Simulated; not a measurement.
# Sr, a composed functional: a self-consistent calculation at fixed positions

Program: an electronic-structure code (development build), plane waves with its own PAW datasets. The cell matches entry 9008484 of the Crystallography Open Database, at 1.038 times its volume per atom.

## Input

Lengths are in Å, energies in eV and positions fractional. Keys for the starting density, mixing and convergence are left out.

```yaml
crystal:
  lattice:
    - [0.0, 3.08055405, 3.08055405]
    - [3.08055405, 0.0, 3.08055405]
    - [3.08055405, 3.08055405, 0.0]
  atoms:
    - { symbol: Sr, position: [0.0, 0.0, 0.0] }
kpoints:
  mp_grid: { grid: [3, 3, 3], shift: [0, 0, 0] }
magnetization:
  spin_polarized: false
scf:
  occupations: { method: fermi_dirac }
hamiltonian:
  pseudopotentials: { kind: paw }
  xc: { exchange: pbe, correlation: pbe, exx: { coeff: 0.241 } }
basis:
  ecutwfc: 420
```

## Result

The hybrid ran on the mesh above. Its free energy and density were then corrected to a 5×5×5 mesh, by adding the change that a PBE run showed between the two meshes.

- Free energy: -3546.5053 eV per cell, -3546.5053 eV per atom (its zero depends on the PAW datasets)
- Valence electrons: 10
- k-points at the start of the run: 4
- Spin: not polarised

Electrons near each atom are the smooth valence density's integral over a sphere (radii in Å: Sr 1.40). The spheres may overlap, only waves up to 11 Å⁻¹ are summed, and the values aren't ionic charges.

| Atom | Electrons |
|---|---|
| Sr 1 | 7.92 |

Long-wave Fourier components of the smooth valence density, as its integral over the cell times exp(-iG·r), in electrons:

| h k l | d, Å | Re | Im |
|---|---|---|---|
| 0 0 1 | 3.557 | 5.37 | 0.00 |
| 0 1 0 | 3.557 | 5.37 | 0.00 |
| 1 0 0 | 3.557 | 5.37 | 0.00 |
| 1 1 1 | 3.557 | 5.37 | 0.00 |
| 0 1 1 | 3.081 | 4.76 | 0.00 |
| 1 0 1 | 3.081 | 4.76 | 0.00 |
| 1 1 0 | 3.081 | 4.76 | 0.00 |
| 0 1 -1 | 2.178 | 2.87 | 0.00 |
| 1 0 -1 | 2.178 | 2.87 | 0.00 |
| 1 1 2 | 2.178 | 2.87 | 0.00 |
| 1 -1 0 | 2.178 | 2.87 | 0.00 |
| 1 2 1 | 2.178 | 2.87 | 0.00 |
| 2 1 1 | 2.178 | 2.87 | 0.00 |
| 0 1 2 | 1.858 | 1.92 | 0.00 |

This state isn't known to be the ground state.
